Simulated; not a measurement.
# PY, a composed functional: a self-consistent calculation at fixed positions

Program: an electronic-structure code (development build), plane waves with its own PAW datasets. The cell matches entry 1538593 of the Crystallography Open Database, at 1.010 times its volume per atom.

## Input

Lengths are in Å, energies in eV and positions fractional. Keys for the starting density, mixing and convergence are left out.

```yaml
crystal:
  lattice:
    - [0.0, 2.835057, 2.835057]
    - [2.835057, 0.0, 2.835057]
    - [2.835057, 2.835057, 0.0]
  atoms:
    - { symbol: P, position: [0.0, 0.0, 0.0] }
    - { symbol: "Y", position: [0.5, 0.5, 0.5] }
kpoints:
  mp_grid: { grid: [6, 6, 6], shift: [0.0, 0.0, 0.0] }
magnetization:
  spin_polarized: false
scf:
  occupations: { method: cold, width: 0.0319 }
  lower_state_search: "off"
hamiltonian:
  pseudopotentials: { kind: paw }
  xc: { exchange: { b88: 0.67, rpw86: 0.33 }, correlation: pbesol }
basis:
  ecutwfc: 420
```

## Result

- Free energy: -4645.7552 eV per cell, -2322.8776 eV per atom (its zero depends on the PAW datasets)
- Energy extrapolated to zero smearing: -4645.7552 eV per cell
- Valence electrons: 16
- k-points at the start of the run: 16
- Spin: not polarised

Electrons near each atom are the smooth valence density's integral over a sphere (radii in Å: P 1.39, Y 1.40). The spheres may overlap, only waves up to 11 Å⁻¹ are summed, and the values aren't ionic charges.

| Atom | Electrons |
|---|---|
| P 1 | 4.66 |
| Y 2 | 8.88 |

Long-wave Fourier components of the smooth valence density, as the integral over the cell of the density times exp(-iG·r), in electrons:

| h k l | d, Å | Re | Im |
|---|---|---|---|
| 0 0 1 | 3.274 | -3.52 | 0.00 |
| 0 1 0 | 3.274 | -3.52 | 0.00 |
| 1 0 0 | 3.274 | -3.52 | 0.00 |
| 1 1 1 | 3.274 | -3.52 | 0.00 |
| 0 1 1 | 2.835 | 6.54 | 0.00 |
| 1 0 1 | 2.835 | 6.54 | 0.00 |
| 1 1 0 | 2.835 | 6.54 | 0.00 |
| 0 1 -1 | 2.005 | 3.15 | 0.00 |
| 1 0 -1 | 2.005 | 3.15 | 0.00 |
| 1 1 2 | 2.005 | 3.15 | 0.00 |
| 1 2 1 | 2.005 | 3.15 | 0.00 |
| 1 -1 0 | 2.005 | 3.15 | 0.00 |
| 2 1 1 | 2.005 | 3.15 | 0.00 |
| 0 1 2 | 1.710 | -2.06 | 0.00 |

This state isn't known to be the ground state.
